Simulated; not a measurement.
# PtCoF6, r2SCAN: a self-consistent calculation at fixed positions

Program: an electronic-structure code (development build), plane waves with its own PAW datasets. The cell is strained, with displaced atoms. It was generated, and needn't be a real material.

## Input

Lengths are in Å, energies in eV and positions fractional. Keys for the starting density, mixing and convergence are left out.

```yaml
crystal:
  lattice:
    - [4.902697, 0.229789, 0.057395]
    - [-2.252346, 4.130886, -0.104246]
    - [-0.079827, -2.910832, 4.91847]
  atoms:
    - { symbol: Pt, position: [0.008123, 0.012163, 0.997476] }
    - { symbol: Co, position: [0.496997, 0.011721, 0.490291] }
    - { symbol: F, position: [0.240808, 0.873551, 0.709838] }
    - { symbol: F, position: [0.898441, 0.204333, 0.801418] }
    - { symbol: F, position: [0.59095, 0.497401, 0.747282] }
    - { symbol: F, position: [0.785232, 0.096107, 0.242932] }
    - { symbol: F, position: [0.157579, 0.940508, 0.250736] }
    - { symbol: F, position: [0.395607, 0.449555, 0.21715] }
kpoints:
  mp_grid: { grid: [4, 5, 4], shift: [0.5, 0.0, 0.0] }
magnetization:
  spin_polarized: true
scf:
  occupations: { method: fermi_dirac }
hamiltonian:
  pseudopotentials: { kind: paw }
  xc: r2scan
basis:
  ecutwfc: 500
```

## Result

- Free energy: -22522.6557 eV per cell, -2815.3320 eV per atom (its zero depends on the PAW datasets)
- Energy extrapolated to zero smearing: -22522.6550 eV per cell
- Valence electrons: 77
- k-points at the start of the run: 40
- Spin: collinear
- Total spin moment of the cell: about 3.0 μB

Electrons near each atom are the smooth valence density's integral over a sphere (radii in Å: Pt 1.40, Co 1.39, F 0.96). The spheres may overlap, only waves up to 11 Å⁻¹ are summed, and the values aren't ionic charges. The spin moments are the program's own, from other spheres that don't overlap.

| Atom | Electrons | Spin moment, μB |
|---|---|---|
| Pt 1 | 17.83 | 0.03 |
| Co 2 | 16.54 | 2.52 |
| F 3 | 6.74 | 0.04 |
| F 4 | 6.76 | 0.03 |
| F 5 | 6.72 | 0.05 |
| F 6 | 6.84 | 0.01 |
| F 7 | 6.86 | 0.03 |
| F 8 | 6.77 | 0.03 |

Long-wave Fourier components of the smooth valence density, as the integral over the cell of the density times exp(-iG·r), in electrons:

| h k l | d, Å | Re | Im |
|---|---|---|---|
| 0 0 1 | 4.865 | 1.54 | -0.95 |
| 1 0 0 | 4.230 | -0.76 | -3.03 |
| 0 1 -1 | 4.102 | -0.52 | 2.54 |
| 1 -1 0 | 3.881 | 2.61 | -1.43 |
| 1 0 -1 | 3.771 | 30.1 | 0.84 |
| 1 -1 1 | 3.612 | 30.4 | 0.82 |
| 0 1 0 | 3.604 | 29.9 | -6.50 |
| 1 0 1 | 2.818 | 19.3 | 2.38 |
| 0 1 -2 | 2.813 | 13.9 | -1.00 |
| 1 -1 -1 | 2.666 | 18.8 | 8.13 |
| 1 1 -1 | 2.548 | 8.18 | -2.87 |
| 2 -1 0 | 2.443 | -0.74 | 2.87 |
| 0 0 2 | 2.432 | -7.11 | -0.31 |
| 1 0 -2 | 2.430 | 2.69 | -1.99 |

This state isn't known to be the ground state.
